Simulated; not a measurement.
# ZrLu4As2Ge, r2SCAN: a self-consistent calculation at fixed positions

Program: an electronic-structure code (development build), plane waves with its own PAW datasets. The cell is a crystal's, with a point defect. It was generated, and needn't be a real material.

## Input

Lengths are in Å, energies in eV and positions fractional. Keys for the starting density, mixing and convergence are left out.

```yaml
crystal:
  lattice:
    - [2.194123, 3.948124, -0.056605]
    - [-2.195681, 3.949023, -0.015497]
    - [-0.103084, -2.737299, 11.373562]
  atoms:
    - { symbol: Zr, position: [0.503754, 0.447604, 0.506708] }
    - { symbol: Lu, position: [0.083126, 0.131727, 0.282058] }
    - { symbol: Lu, position: [0.904449, 0.94354, 0.716921] }
    - { symbol: Lu, position: [0.288573, 0.287279, 0.912121] }
    - { symbol: Lu, position: [0.721081, 0.692568, 0.111619] }
    - { symbol: As, position: [0.283715, 0.213426, 0.672733] }
    - { symbol: Ge, position: [0.735211, 0.755909, 0.330527] }
    - { symbol: As, position: [0.030263, 0.020519, 0.011779] }
kpoints:
  mp_grid: { grid: [5, 5, 2], shift: [0.5, 0.0, 0.5] }
magnetization:
  spin_polarized: false
scf:
  occupations: { method: fermi_dirac }
  lower_state_search: "off"
hamiltonian:
  pseudopotentials: { kind: paw }
  xc: r2scan
basis:
  ecutwfc: 500
```

## Result

- Free energy: -77204.3891 eV per cell, -9650.5486 eV per atom (its zero depends on the PAW datasets)
- Energy extrapolated to zero smearing: -77204.2626 eV per cell
- Valence electrons: 156
- k-points at the start of the run: 25
- Spin: not polarised

Electrons near each atom are the smooth valence density's integral over a sphere (radii in Å: Zr 1.40, Lu 1.40, As 1.40, Ge 1.40). The spheres may overlap, only waves up to 11 Å⁻¹ are summed, and the values aren't ionic charges.

| Atom | Electrons |
|---|---|
| Zr 1 | 9.75 |
| Lu 2 | 23.15 |
| Lu 3 | 23.11 |
| Lu 4 | 22.97 |
| Lu 5 | 23.10 |
| As 6 | 14.46 |
| Ge 7 | 13.45 |
| As 8 | 14.40 |

Long-wave Fourier components of the smooth valence density, as its integral over the cell times exp(-iG·r), in electrons:

| h k l | d, Å | Re | Im |
|---|---|---|---|
| 0 0 1 | 11.347 | 19.0 | -2.61 |
| 0 0 2 | 5.673 | -18.4 | -5.41 |
| 1 1 -1 | 3.930 | 30.3 | -12.7 |
| 1 1 0 | 3.830 | -23.0 | -6.42 |
| 0 1 0 | 3.816 | 27.4 | -12.4 |
| 1 0 0 | 3.801 | 25.0 | -0.77 |
| 0 0 3 | 3.782 | 37.3 | 0.53 |
| 1 0 -1 | 3.762 | -14.3 | -0.79 |
| 0 1 -1 | 3.738 | -19.0 | -7.73 |
| 1 1 -2 | 3.607 | 9.14 | 8.03 |
| 0 1 1 | 3.508 | 21.0 | 7.70 |
| 1 0 1 | 3.464 | 26.7 | -7.20 |
| 1 1 1 | 3.388 | -58.2 | 2.25 |
| 1 0 -2 | 3.378 | -48.6 | -6.94 |

This state isn't known to be the ground state.
